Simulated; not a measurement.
# Y2O2C2, a composed functional: a self-consistent calculation at fixed positions

Program: an electronic-structure code (development build), plane waves with its own PAW datasets. The cell is a known structure type with other elements put in, then strained and with its atoms displaced. It was generated, and needn't be a real material.

## Input

Lengths are in Å, energies in eV and positions fractional. Keys for the starting density, mixing and convergence are left out.

```yaml
crystal:
  lattice:
    - [3.613557, 0.001539, 0.006783]
    - [0.001539, 3.619512, 0.000475]
    - [0.011403, 0.000798, 6.107747]
  atoms:
    - { symbol: "Y", position: [0.985827, 0.464009, 0.199468] }
    - { symbol: "Y", position: [0.520363, 0.012545, 0.813807] }
    - { symbol: O, position: [0.016534, 0.980795, 0.012816] }
    - { symbol: O, position: [0.483397, 0.5066, 0.998502] }
    - { symbol: C, position: [0.02822, 0.516381, 0.641418] }
    - { symbol: C, position: [0.481131, 0.983254, 0.36248] }
kpoints:
  mp_grid: { grid: [5, 5, 3], shift: [0.0, 0.5, 0.0] }
magnetization:
  spin_polarized: false
scf:
  occupations: { method: fermi_dirac, width: 0.0218 }
  lower_state_search: "off"
hamiltonian:
  pseudopotentials: { kind: paw }
  xc: { exchange: rpw86, correlation: lda }
basis:
  ecutwfc: 420
```

## Result

- Free energy: -9541.1466 eV per cell, -1590.1911 eV per atom (its zero depends on the PAW datasets)
- Energy extrapolated to zero smearing: -9541.1423 eV per cell
- Valence electrons: 42
- k-points at the start of the run: 38
- Spin: not polarised

Electrons near each atom are the smooth valence density's integral over a sphere (radii in Å: Y 1.40, O 0.95, C 1.06). The spheres may overlap, only waves up to 11 Å⁻¹ are summed, and the values aren't ionic charges.

| Atom | Electrons |
|---|---|
| Y 1 | 9.22 |
| Y 2 | 9.22 |
| O 3 | 5.88 |
| O 4 | 5.88 |
| C 5 | 3.28 |
| C 6 | 3.28 |

Long-wave Fourier components of the smooth valence density, as its integral over the cell times exp(-iG·r), in electrons:

| h k l | d, Å | Re | Im |
|---|---|---|---|
| 0 0 1 | 6.108 | 13.0 | -0.61 |
| 0 1 0 | 3.619 | 0.10 | -0.54 |
| 1 0 0 | 3.614 | 0.02 | -0.49 |
| 1 0 1 | 3.115 | -0.48 | -7.14 |
| 0 1 1 | 3.114 | -0.37 | 5.97 |
| 0 1 -1 | 3.114 | 1.13 | -6.22 |
| 1 0 -1 | 3.105 | -0.28 | 6.96 |
| 0 0 2 | 3.054 | 0.38 | 0.05 |
| 1 1 0 | 2.558 | -3.77 | -0.02 |
| 1 -1 0 | 2.556 | -4.26 | 0.60 |
| 1 1 1 | 2.362 | 4.46 | -0.07 |
| 1 -1 1 | 2.360 | 6.93 | -0.32 |
| 1 1 -1 | 2.357 | 9.42 | 0.46 |
| 1 -1 -1 | 2.356 | 6.64 | 0.09 |

This state isn't known to be the ground state.
